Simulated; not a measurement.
# K4Br4, PBE: a self-consistent calculation at fixed positions

Program: an electronic-structure code (development build), plane waves with its own PAW datasets. The cell is strained, with displaced atoms. It was generated, and needn't be a real material.

## Input

Lengths are in Å, energies in eV and positions fractional. Keys for the starting density, mixing and convergence are left out.

```yaml
crystal:
  lattice:
    - [-3.185158, 3.226791, 6.418592]
    - [3.240416, -3.188646, 6.427149]
    - [3.221868, 3.2168, 0.023351]
  atoms:
    - { symbol: K, position: [0.011621, 0.990478, 0.008269] }
    - { symbol: K, position: [0.019414, 0.513866, 0.564998] }
    - { symbol: K, position: [0.531486, 0.957798, 0.514017] }
    - { symbol: K, position: [0.483562, 0.532205, 0.954533] }
    - { symbol: Br, position: [0.218118, 0.284023, 0.002464] }
    - { symbol: Br, position: [0.213163, 0.787203, 0.564809] }
    - { symbol: Br, position: [0.739371, 0.235985, 0.411101] }
    - { symbol: Br, position: [0.701595, 0.788703, 0.966273] }
kpoints:
  mp_grid: { grid: [3, 3, 4], shift: [0.5, 0.0, 0.5] }
magnetization:
  spin_polarized: false
scf:
  occupations: { method: fermi_dirac }
  lower_state_search: "off"
hamiltonian:
  pseudopotentials: { kind: paw }
  xc: pbe
basis:
  ecutwfc: 420
```

## Result

- Free energy: -17296.1815 eV per cell, -2162.0227 eV per atom (its zero depends on the PAW datasets)
- Energy extrapolated to zero smearing: -17296.1815 eV per cell
- Valence electrons: 64
- k-points at the start of the run: 18
- Spin: not polarised

Electrons near each atom are the smooth valence density's integral over a sphere (radii in Å: K 1.40, Br 1.40). The spheres may overlap, only waves up to 11 Å⁻¹ are summed, and the values aren't ionic charges.

| Atom | Electrons |
|---|---|
| K 1 | 7.91 |
| K 2 | 7.89 |
| K 3 | 7.96 |
| K 4 | 7.85 |
| Br 5 | 6.14 |
| Br 6 | 6.19 |
| Br 7 | 6.11 |
| Br 8 | 6.21 |

Long-wave Fourier components of the smooth valence density, as its integral over the cell times exp(-iG·r), in electrons:

| h k l | d, Å | Re | Im |
|---|---|---|---|
| 0 1 0 | 7.421 | 2.09 | 4.49 |
| 1 0 0 | 7.408 | 0.51 | -0.78 |
| 1 1 0 | 6.423 | 0.07 | 0.85 |
| 0 0 1 | 4.553 | 1.35 | 5.07 |
| 1 -1 0 | 4.540 | -0.31 | 6.80 |
| 0 1 1 | 3.893 | -6.65 | -4.37 |
| 1 0 1 | 3.887 | 2.96 | -1.44 |
| 1 2 0 | 3.876 | 2.58 | -1.73 |
| 1 0 -1 | 3.871 | -3.73 | -1.65 |
| 2 1 0 | 3.870 | 1.06 | 0.83 |
| 0 1 -1 | 3.868 | 4.45 | 2.62 |
| 1 1 1 | 3.732 | 7.90 | -4.90 |
| 0 2 0 | 3.711 | 7.55 | 5.04 |
| 2 0 0 | 3.704 | 8.37 | -9.61 |

This state isn't known to be the ground state.
